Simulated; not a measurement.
# O4Na4Cu4, PBE +U: a self-consistent calculation at fixed positions

Program: an electronic-structure code (development build), plane waves with its own PAW datasets. The cell matches entry 1527531 of the Crystallography Open Database, at 0.974 times its volume per atom.

## Input

Lengths are in Å, energies in eV and positions fractional. Keys for the starting density, mixing and convergence are left out.

```yaml
crystal:
  lattice:
    - [-4.39603314, 4.39603314, 2.31448419]
    - [4.39603314, -4.39603314, 2.31448419]
    - [4.39603314, 4.39603314, -2.31448419]
  atoms:
    - { symbol: O, position: [0.75, 0.93, 0.18] }
    - { symbol: O, position: [0.07, 0.25, 0.82] }
    - { symbol: O, position: [0.75, 0.57, 0.82] }
    - { symbol: O, position: [0.43, 0.25, 0.18] }
    - { symbol: Na, position: [0.25, 0.43, 0.18] }
    - { symbol: Na, position: [0.57, 0.75, 0.82] }
    - { symbol: Na, position: [0.25, 0.07, 0.82] }
    - { symbol: Na, position: [0.93, 0.75, 0.18] }
    - { symbol: Cu, position: [0.897, 0.1, 0.497] }
    - { symbol: Cu, position: [0.9, 0.397, 0.797] }
    - { symbol: Cu, position: [0.603, 0.4, 0.503] }
    - { symbol: Cu, position: [0.6, 0.103, 0.203] }
kpoints:
  mp_grid: { grid: [5, 5, 3], shift: [0.5, 0.5, 0.0] }
magnetization:
  spin_polarized: true
scf:
  occupations: { method: fermi_dirac }
hamiltonian:
  pseudopotentials: { kind: paw }
  xc: pbe
  hubbard: { projectors: atomic, sites: [{ species: Cu, l: d, u_eff: 6.17 }] }
basis:
  ecutwfc: 420
```

## Result

- Free energy: -34714.4006 eV per cell, -2892.8667 eV per atom (its zero depends on the PAW datasets)
- Energy extrapolated to zero smearing: -34714.4005 eV per cell
- Valence electrons: 136
- k-points at the start of the run: 38
- Spin: collinear, with every site's spin moment under 0.01 μB

Electrons near each atom are the smooth valence density's integral over a sphere (radii in Å: O 0.95, Na 1.40, Cu 1.40). The spheres may overlap, only waves up to 11 Å⁻¹ are summed, and the values aren't ionic charges.

| Atom | Electrons |
|---|---|
| O 1 | 5.59 |
| O 2 | 5.59 |
| O 3 | 5.59 |
| O 4 | 5.59 |
| Na 5 | 8.56 |
| Na 6 | 8.56 |
| Na 7 | 8.56 |
| Na 8 | 8.56 |
| Cu 9 | 18.61 |
| Cu 10 | 18.61 |
| Cu 11 | 18.61 |
| Cu 12 | 18.61 |

Long-wave Fourier components of the smooth valence density, as the integral over the cell of the density times exp(-iG·r), in electrons:

| h k l | d, Å | Re | Im |
|---|---|---|---|
| 0 0 1 | 6.217 | -1.27 | 0.00 |
| 1 -1 0 | 6.217 | -1.27 | 0.00 |
| 1 -1 1 | 4.396 | -9.81 | 0.00 |
| 1 -1 -1 | 4.396 | -9.81 | 0.00 |
| 1 0 0 | 4.096 | 0.00 | 36.4 |
| 1 0 -1 | 4.096 | 0.00 | -36.4 |
| 0 1 0 | 4.096 | 0.00 | -36.4 |
| 0 1 -1 | 4.096 | 0.00 | 36.4 |
| 0 0 2 | 3.108 | -24.0 | 0.00 |
| 2 -2 0 | 3.108 | -24.0 | 0.00 |
| 1 0 1 | 2.997 | 0.00 | 4.85 |
| 0 1 1 | 2.997 | 0.00 | -5.99 |
| 0 1 -2 | 2.997 | 0.00 | 4.85 |
| 1 0 -2 | 2.997 | 0.00 | -5.99 |

This state isn't known to be the ground state.
